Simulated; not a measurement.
# Cd2H4O4P2Y2, PBE: a self-consistent calculation at fixed positions

Program: an electronic-structure code (development build), plane waves with its own PAW datasets. The cell is a stack of two films. It was generated, and needn't be a real material.

## Input

Lengths are in Å, energies in eV and positions fractional. Keys for the starting density, mixing and convergence are left out.

```yaml
crystal:
  lattice:
    - [5.49671, 0.039757, 0.129554]
    - [-0.06986, -3.5796, 0.012026]
    - [0.214984, -0.033144, 9.033269]
  atoms:
    - { symbol: Cd, position: [0.86793, 0.019079, 0.075531] }
    - { symbol: Cd, position: [0.366105, 0.504861, 0.276696] }
    - { symbol: H, position: [0.88135, 0.514086, 0.261209] }
    - { symbol: H, position: [0.374471, 0.01334, 0.087117] }
    - { symbol: H, position: [0.858372, 0.338922, 0.429557] }
    - { symbol: O, position: [0.476671, 0.988205, 0.428393] }
    - { symbol: O, position: [0.736547, 0.495201, 0.201135] }
    - { symbol: O, position: [0.24643, 0.008876, 0.143151] }
    - { symbol: H, position: [0.031056, 0.751739, 0.426479] }
    - { symbol: O, position: [0.055004, 0.459975, 0.423083] }
    - { symbol: P, position: [0.339038, 0.619528, 0.649481] }
    - { symbol: P, position: [0.83815, 0.111954, 0.876583] }
    - { symbol: "Y", position: [0.835329, 0.612959, 0.651943] }
    - { symbol: "Y", position: [0.343744, 0.119891, 0.876984] }
kpoints:
  mp_grid: { grid: [4, 5, 2], shift: [0.0, 0.5, 0.0] }
magnetization:
  spin_polarized: false
scf:
  occupations: { method: fermi_dirac }
  lower_state_search: "off"
hamiltonian:
  pseudopotentials: { kind: paw }
  xc: pbe
basis:
  ecutwfc: 420
```

## Result

- Free energy: -28043.9405 eV per cell, -2003.1386 eV per atom (its zero depends on the PAW datasets)
- Energy extrapolated to zero smearing: -28043.8831 eV per cell
- Valence electrons: 100
- k-points at the start of the run: 22
- Spin: not polarised

Electrons near each atom are the smooth valence density's integral over a sphere (radii in Å: Cd 1.40, H 0.66, O 0.95, P 1.39, Y 1.40). The spheres may overlap, only waves up to 11 Å⁻¹ are summed, and the values aren't ionic charges.

| Atom | Electrons |
|---|---|
| Cd 1 | 19.51 |
| Cd 2 | 18.91 |
| H 3 | 1.04 |
| H 4 | 1.49 |
| H 5 | 0.71 |
| O 6 | 5.43 |
| O 7 | 5.86 |
| O 8 | 5.99 |
| H 9 | 0.86 |
| O 10 | 5.84 |
| P 11 | 4.48 |
| P 12 | 6.14 |
| Y 13 | 9.01 |
| Y 14 | 9.09 |

Long-wave Fourier components of the smooth valence density, as its integral over the cell times exp(-iG·r), in electrons:

| h k l | d, Å | Re | Im |
|---|---|---|---|
| 0 0 1 | 9.025 | 9.64 | -22.9 |
| 1 0 0 | 5.490 | 0.15 | -2.13 |
| 1 0 1 | 4.793 | 0.75 | 13.8 |
| 1 0 -1 | 4.595 | 14.8 | 2.66 |
| 0 0 2 | 4.513 | -8.15 | -6.22 |
| 0 1 0 | 3.579 | -0.26 | -2.67 |
| 1 0 2 | 3.570 | 32.2 | -3.06 |
| 1 0 -2 | 3.408 | -3.27 | 24.6 |
| 0 1 1 | 3.336 | 23.4 | -0.07 |
| 0 1 -1 | 3.318 | 26.5 | -16.3 |
| 1 -1 0 | 3.036 | 8.76 | 6.40 |
| 0 0 3 | 3.009 | 1.17 | -3.31 |
| 1 1 0 | 2.962 | 3.65 | 6.39 |
| 1 -1 1 | 2.895 | 25.5 | -5.47 |

This state isn't known to be the ground state.
